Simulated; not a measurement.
# Ni2F4, a composed functional: a self-consistent calculation at fixed positions

Program: an electronic-structure code (development build), plane waves with its own PAW datasets. The cell matches entry 9009077 of the Crystallography Open Database, at 0.969 times its volume per atom.

## Input

Lengths are in Å, energies in eV and positions fractional. Keys for the starting density, mixing and convergence are left out.

```yaml
crystal:
  lattice:
    - [4.60173123, 0.0, 0.0]
    - [0.0, 4.60173123, 0.0]
    - [0.0, 0.0, 3.05119736]
  atoms:
    - { symbol: Ni, position: [0.0, 0.0, 0.0] }
    - { symbol: Ni, position: [0.5, 0.5, 0.5] }
    - { symbol: F, position: [0.302, 0.302, 0.0] }
    - { symbol: F, position: [0.198, 0.802, 0.5] }
    - { symbol: F, position: [0.698, 0.698, 0.0] }
    - { symbol: F, position: [0.802, 0.198, 0.5] }
kpoints:
  mp_grid: { grid: [4, 4, 6], shift: [0.5, 0.5, 0.5] }
magnetization:
  spin_polarized: false
scf:
  occupations: { method: fermi_dirac }
  lower_state_search: "off"
hamiltonian:
  pseudopotentials: { kind: paw }
  xc: { exchange: rpw86, correlation: vwn5 }
basis:
  ecutwfc: 420
```

## Result

- Free energy: -15093.1182 eV per cell, -2515.5197 eV per atom (its zero depends on the PAW datasets)
- Energy extrapolated to zero smearing: -15093.0176 eV per cell
- Valence electrons: 64
- k-points at the start of the run: 9
- Spin: not polarised

Electrons near each atom are the smooth valence density's integral over a sphere (radii in Å: Ni 1.38, F 0.96). The spheres may overlap, only waves up to 11 Å⁻¹ are summed, and the values aren't ionic charges.

| Atom | Electrons |
|---|---|
| Ni 1 | 17.79 |
| Ni 2 | 17.79 |
| F 3 | 6.73 |
| F 4 | 6.73 |
| F 5 | 6.73 |
| F 6 | 6.73 |

Long-wave Fourier components of the smooth valence density, as its integral over the cell times exp(-iG·r), in electrons:

| h k l | d, Å | Re | Im |
|---|---|---|---|
| 1 1 0 | 3.254 | 30.1 | 0.00 |
| 1 -1 0 | 3.254 | 30.1 | 0.00 |
| 0 1 1 | 2.543 | 18.5 | 0.00 |
| 0 1 -1 | 2.543 | 18.5 | 0.00 |
| 1 0 1 | 2.543 | 18.5 | 0.00 |
| 1 0 -1 | 2.543 | 18.5 | 0.00 |
| 0 2 0 | 2.301 | 8.88 | 0.00 |
| 2 0 0 | 2.301 | 8.88 | 0.00 |
| 1 1 1 | 2.226 | -16.0 | 0.00 |
| 1 1 -1 | 2.226 | -16.0 | 0.00 |
| 1 -1 1 | 2.226 | 16.0 | 0.00 |
| 1 -1 -1 | 2.226 | 16.0 | 0.00 |
| 1 2 0 | 2.058 | 9.53 | 0.00 |
| 1 -2 0 | 2.058 | -9.53 | 0.00 |

This state isn't known to be the ground state.
